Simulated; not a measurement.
# S2Na, a composed functional: a self-consistent calculation at fixed positions

Program: an electronic-structure code (development build), plane waves with its own PAW datasets. The system is an isolated atom, molecule or cluster in a periodic box.

## Input

Lengths are in Å, energies in eV and positions fractional. Keys for the starting density, mixing and convergence are left out.

```yaml
crystal:
  lattice:
    - [13.259809, 0.0, 0.0]
    - [0.0, 13.259809, 0.0]
    - [0.0, 0.0, 13.259809]
  atoms:
    - { symbol: S, position: [0.581819748, 0.641715925, 0.643156029] }
    - { symbol: S, position: [0.581819748, 0.641715925, 0.356843971] }
    - { symbol: Na, position: [0.5, 0.5, 0.5] }
kpoints:
  mp_grid: { grid: [1, 1, 1], shift: [0, 0, 0] }
magnetization:
  spin_polarized: false
scf:
  occupations: { method: fermi_dirac }
hamiltonian:
  pseudopotentials: { kind: paw }
  xc: { preset: r2scan0, exx: 0.298 }
basis:
  ecutwfc: 500
```

## Result

- Free energy: -3293.4771 eV per cell, -1097.8257 eV per atom (its zero depends on the PAW datasets)
- Valence electrons: 21
- k-points at the start of the run: 1
- Spin: not polarised

Electrons near each atom are the smooth valence density's integral over a sphere (radii in Å: S 1.32, Na 1.40). The spheres may overlap, only waves up to 11 Å⁻¹ are summed, and the values aren't ionic charges.

| Atom | Electrons |
|---|---|
| S 1 | 4.80 |
| S 2 | 4.80 |
| Na 3 | 8.12 |

Long-wave Fourier components of the smooth valence density, as its integral over the cell times exp(-iG·r), in electrons:

| h k l | d, Å | Re | Im |
|---|---|---|---|
| 0 0 1 | 13.260 | -15.8 | 0.00 |
| 0 1 0 | 13.260 | -15.8 | 9.40 |
| 1 0 0 | 13.260 | -18.7 | 5.94 |
| 0 1 1 | 9.376 | 12.7 | -5.65 |
| 0 1 -1 | 9.376 | 12.7 | -5.65 |
| 1 0 1 | 9.376 | 14.4 | -3.57 |
| 1 0 -1 | 9.376 | 14.4 | -3.57 |
| 1 1 0 | 9.376 | 10.1 | -11.3 |
| 1 -1 0 | 9.376 | 18.8 | 4.22 |
| 1 1 1 | 7.656 | -9.20 | 6.84 |
| 1 1 -1 | 7.656 | -9.20 | 6.84 |
| 1 -1 1 | 7.656 | -14.4 | -2.53 |
| 1 -1 -1 | 7.656 | -14.4 | -2.53 |
| 0 0 2 | 6.630 | 5.62 | 0.00 |

This state isn't known to be the ground state.
